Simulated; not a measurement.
# Ba2Bi2O6, BLYP: a self-consistent calculation at fixed positions

Program: an electronic-structure code (development build), plane waves with its own PAW datasets. The cell matches entry 2100570 of the Crystallography Open Database, at 1.024 times its volume per atom.

## Input

Lengths are in Å, energies in eV and positions fractional. Keys for the starting density, mixing and convergence are left out.

```yaml
crystal:
  lattice:
    - [3.099659, 3.090446, 4.363576]
    - [3.099659, -3.090446, 4.363576]
    - [3.134504, 3.090446, -4.363576]
  atoms:
    - { symbol: Ba, position: [0.249, 0.5034, 0.2544] }
    - { symbol: Ba, position: [0.751, 0.4966, 0.7456] }
    - { symbol: Bi, position: [0.0, 0.0, 0.0] }
    - { symbol: Bi, position: [0.5, 0.0, 0.5] }
    - { symbol: O, position: [0.2611, 0.0664, 0.8053] }
    - { symbol: O, position: [0.7389, 0.9336, 0.1947] }
    - { symbol: O, position: [0.22253, 0.0043, 0.29777] }
    - { symbol: O, position: [0.29347, 0.4797, 0.70223] }
    - { symbol: O, position: [0.77747, 0.9957, 0.70223] }
    - { symbol: O, position: [0.70653, 0.5203, 0.29777] }
kpoints:
  mp_grid: { grid: [4, 4, 4], shift: [0.0, 0.0, 0.5] }
magnetization:
  spin_polarized: false
scf:
  occupations: { method: methfessel_paxton, width: 0.2154 }
  lower_state_search: "off"
hamiltonian:
  pseudopotentials: { kind: paw }
  xc: blyp
basis:
  ecutwfc: 420
```

## Result

- Free energy: -40206.7581 eV per cell, -4020.6758 eV per atom (its zero depends on the PAW datasets)
- Energy extrapolated to zero smearing: -40206.7593 eV per cell
- Valence electrons: 86
- k-points at the start of the run: 20
- Spin: not polarised

Electrons near each atom are the smooth valence density's integral over a sphere (radii in Å: Ba 1.40, Bi 1.40, O 0.95). The spheres may overlap, only waves up to 11 Å⁻¹ are summed, and the values aren't ionic charges.

| Atom | Electrons |
|---|---|
| Ba 1 | 7.35 |
| Ba 2 | 7.35 |
| Bi 3 | 12.72 |
| Bi 4 | 13.08 |
| O 5 | 5.65 |
| O 6 | 5.65 |
| O 7 | 5.65 |
| O 8 | 5.65 |
| O 9 | 5.65 |
| O 10 | 5.65 |

Long-wave Fourier components of the smooth valence density, as its integral over the cell times exp(-iG·r), in electrons:

| h k l | d, Å | Re | Im |
|---|---|---|---|
| 0 0 1 | 5.082 | -3.13 | 0.00 |
| 1 1 0 | 5.063 | -1.75 | 0.00 |
| 0 1 -1 | 5.044 | -1.75 | 0.00 |
| 1 0 0 | 5.044 | -1.75 | 0.00 |
| 0 1 0 | 4.389 | 19.5 | 0.00 |
| 1 0 1 | 4.389 | 19.5 | 0.00 |
| 1 1 -1 | 4.364 | 18.3 | 0.00 |
| 1 1 1 | 3.117 | 11.3 | 0.00 |
| 0 1 -2 | 3.099 | 14.9 | 0.00 |
| 1 0 -1 | 3.099 | 14.9 | 0.00 |
| 1 -1 1 | 3.090 | 14.1 | 0.00 |
| 1 2 -1 | 3.090 | 15.1 | 0.00 |
| 2 1 0 | 3.090 | 15.1 | 0.00 |
| 0 1 1 | 2.654 | 6.88 | 0.00 |

This state isn't known to be the ground state.
